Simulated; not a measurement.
# Cd2Pt2Ni, a composed functional: a self-consistent calculation at fixed positions

Program: an electronic-structure code (development build), plane waves with its own PAW datasets. The cell is a known structure type with other elements put in, then strained and with its atoms displaced. It was generated, and needn't be a real material.

## Input

Lengths are in Å, energies in eV and positions fractional. Keys for the starting density, mixing and convergence are left out.

```yaml
crystal:
  lattice:
    - [3.308807, -0.011553, 0.015602]
    - [-1.664408, 2.708441, -0.01088]
    - [-1.614754, 0.896869, 8.936549]
  atoms:
    - { symbol: Cd, position: [0.199091, 0.772503, 0.634341] }
    - { symbol: Cd, position: [0.789636, 0.232095, 0.355436] }
    - { symbol: Pt, position: [0.329606, 0.571874, 0.12379] }
    - { symbol: Pt, position: [0.586084, 0.363706, 0.878092] }
    - { symbol: Ni, position: [0.978828, 0.978932, 0.001439], spin: 2.0 }
kpoints:
  mp_grid: { grid: [4, 4, 1], shift: [0, 0, 0] }
magnetization:
  spin_polarized: true
scf:
  occupations: { method: fermi_dirac }
hamiltonian:
  pseudopotentials: { kind: paw }
  xc:
    exchange: hjs_pbesol
    correlation: pbesol
    exx: { coeff: 0.344, omega: 0.219 }
basis:
  ecutwfc: 420
```

## Result

The hybrid ran on the mesh above. Its free energy and density were then corrected to a 6×7×2 mesh, by adding the change that a PBEsol run showed between the two meshes.

- Free energy: -47115.0707 eV per cell, -9423.0141 eV per atom (its zero depends on the PAW datasets)
- Valence electrons: 94
- k-points at the start of the run: 10
- Spin: collinear, with every site's spin moment under 0.01 μB

Electrons near each atom are the smooth valence density's integral over a sphere (radii in Å: Cd 1.40, Pt 1.40, Ni 1.38). The spheres may overlap, only waves up to 11 Å⁻¹ are summed, and the values aren't ionic charges.

| Atom | Electrons |
|---|---|
| Cd 1 | 18.76 |
| Cd 2 | 18.80 |
| Pt 3 | 17.69 |
| Pt 4 | 17.62 |
| Ni 5 | 20.28 |

Long-wave Fourier components of the smooth valence density, as its integral over the cell times exp(-iG·r), in electrons:

| h k l | d, Å | Re | Im |
|---|---|---|---|
| 0 0 1 | 8.945 | 17.4 | -1.08 |
| 0 0 2 | 4.473 | 10.5 | -0.68 |
| 0 0 3 | 2.982 | 22.1 | 2.15 |
| 1 -1 -1 | 2.813 | 7.93 | -0.60 |
| 1 0 0 | 2.800 | 6.67 | -1.68 |
| 1 -1 0 | 2.775 | -7.91 | -1.00 |
| 1 0 -1 | 2.749 | -10.1 | 1.84 |
| 0 1 0 | 2.690 | 0.78 | -1.46 |
| 0 1 1 | 2.648 | -10.6 | 0.69 |
| 1 0 1 | 2.601 | 7.89 | -2.32 |
| 1 -1 -2 | 2.600 | 7.67 | -1.35 |
| 1 -1 1 | 2.514 | 47.2 | 2.40 |
| 0 1 -1 | 2.509 | 10.8 | -2.69 |
| 1 0 -2 | 2.484 | 44.9 | 4.67 |

This state isn't known to be the ground state.
